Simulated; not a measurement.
# Ge4Ru4Tb2, PBE: a self-consistent calculation at fixed positions

Program: an electronic-structure code (development build), plane waves with its own PAW datasets. The cell is strained, with displaced atoms. It was generated, and needn't be a real material.

## Input

Lengths are in Å, energies in eV and positions fractional. Keys for the starting density, mixing and convergence are left out.

```yaml
crystal:
  lattice:
    - [-2.159908, 2.122074, 4.917179]
    - [4.287236, 1.3e-05, -0.013975]
    - [2.159935, 6.502309, -4.975517]
  atoms:
    - { symbol: Ge, position: [0.06326, 0.357273, 0.301877] }
    - { symbol: Ge, position: [0.557774, 0.343404, 0.820048] }
    - { symbol: Ge, position: [0.408022, 0.623235, 0.181455] }
    - { symbol: Ge, position: [0.944552, 0.622031, 0.684229] }
    - { symbol: Ru, position: [0.132515, 0.247879, 0.619632] }
    - { symbol: Ru, position: [0.64, 0.256781, 0.129162] }
    - { symbol: Ru, position: [0.383395, 0.759444, 0.884594] }
    - { symbol: Ru, position: [0.874898, 0.731425, 0.383463] }
    - { symbol: Tb, position: [0.0106, 0.000681, 0.002815] }
    - { symbol: Tb, position: [0.502128, 0.00593, 0.496994] }
kpoints:
  mp_grid: { grid: [4, 5, 3], shift: [0.5, 0.0, 0.5] }
magnetization:
  spin_polarized: false
scf:
  occupations: { method: fermi_dirac }
  lower_state_search: "off"
hamiltonian:
  pseudopotentials: { kind: paw }
  xc: pbe
basis:
  ecutwfc: 420
```

## Result

- Free energy: -60577.2497 eV per cell, -6057.7250 eV per atom (its zero depends on the PAW datasets)
- Energy extrapolated to zero smearing: -60576.3389 eV per cell
- Valence electrons: 158
- k-points at the start of the run: 30
- Spin: not polarised

Electrons near each atom are the smooth valence density's integral over a sphere (radii in Å: Ge 1.40, Ru 1.40, Tb 1.40). The spheres may overlap, only waves up to 11 Å⁻¹ are summed, and the values aren't ionic charges.

| Atom | Electrons |
|---|---|
| Ge 1 | 13.50 |
| Ge 2 | 13.45 |
| Ge 3 | 13.40 |
| Ge 4 | 13.39 |
| Ru 5 | 15.27 |
| Ru 6 | 15.27 |
| Ru 7 | 15.33 |
| Ru 8 | 15.23 |
| Tb 9 | 16.80 |
| Tb 10 | 16.77 |

Long-wave Fourier components of the smooth valence density, as its integral over the cell times exp(-iG·r), in electrons:

| h k l | d, Å | Re | Im |
|---|---|---|---|
| 0 0 1 | 7.940 | 1.05 | -1.82 |
| 1 0 0 | 5.190 | 1.04 | -2.77 |
| 1 0 -1 | 4.924 | -21.1 | 0.00 |
| 0 0 2 | 3.970 | 0.12 | -1.37 |
| 1 -1 -1 | 3.940 | -7.55 | 1.51 |
| 1 0 1 | 3.930 | -4.94 | -3.15 |
| 0 1 0 | 3.921 | -2.20 | -3.10 |
| 1 -1 0 | 3.768 | -4.01 | -1.48 |
| 0 1 1 | 3.760 | 0.25 | 2.26 |
| 1 0 -2 | 3.602 | 0.55 | 4.51 |
| 1 -1 -2 | 3.331 | -0.23 | -1.73 |
| 0 1 -1 | 3.314 | 0.83 | -2.01 |
| 1 -1 1 | 3.040 | 23.0 | 1.85 |
| 0 1 2 | 3.040 | 23.1 | 6.19 |

This state isn't known to be the ground state.
